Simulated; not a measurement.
# GePt, RPBE: a self-consistent calculation at fixed positions

Program: an electronic-structure code (development build), plane waves with its own PAW datasets. The cell is a known structure type with other elements put in, at an estimated volume. It was generated, and needn't be a real material.

## Input

Lengths are in Å, energies in eV and positions fractional. Keys for the starting density, mixing and convergence are left out.

```yaml
crystal:
  lattice:
    - [3.21976, 0.0, 0.0]
    - [0.0, 3.21976, 0.0]
    - [0.0, 0.0, 3.21976]
  atoms:
    - { symbol: Ge, position: [0.5, 0.5, 0.5] }
    - { symbol: Pt, position: [0.0, 0.0, 0.0] }
kpoints:
  mp_grid: { grid: [6, 6, 6], shift: [0.5, 0.5, 0.5] }
magnetization:
  spin_polarized: false
scf:
  occupations: { method: fermi_dirac }
  lower_state_search: "off"
hamiltonian:
  pseudopotentials: { kind: paw }
  xc: rpbe
basis:
  ecutwfc: 420
```

## Result

- Free energy: -16837.7269 eV per cell, -8418.8635 eV per atom (its zero depends on the PAW datasets)
- Energy extrapolated to zero smearing: -16837.7030 eV per cell
- Valence electrons: 32
- k-points at the start of the run: 10
- Spin: not polarised

Electrons near each atom are the smooth valence density's integral over a sphere (radii in Å: Ge 1.40, Pt 1.40). The spheres may overlap, only waves up to 11 Å⁻¹ are summed, and the values aren't ionic charges.

| Atom | Electrons |
|---|---|
| Ge 1 | 12.82 |
| Pt 2 | 16.93 |

Long-wave Fourier components of the smooth valence density, as its integral over the cell times exp(-iG·r), in electrons:

| h k l | d, Å | Re | Im |
|---|---|---|---|
| 0 0 1 | 3.220 | 1.58 | 0.00 |
| 0 1 0 | 3.220 | 1.58 | 0.00 |
| 1 0 0 | 3.220 | 1.58 | 0.00 |
| 0 1 1 | 2.277 | 15.9 | 0.00 |
| 0 1 -1 | 2.277 | 15.9 | 0.00 |
| 1 0 1 | 2.277 | 15.9 | 0.00 |
| 1 0 -1 | 2.277 | 15.9 | 0.00 |
| 1 1 0 | 2.277 | 15.9 | 0.00 |
| 1 -1 0 | 2.277 | 15.9 | 0.00 |
| 1 1 1 | 1.859 | -1.32 | 0.00 |
| 1 1 -1 | 1.859 | -1.32 | 0.00 |
| 1 -1 1 | 1.859 | -1.32 | 0.00 |
| 1 -1 -1 | 1.859 | -1.32 | 0.00 |
| 0 0 2 | 1.610 | 10.1 | 0.00 |

This state isn't known to be the ground state.
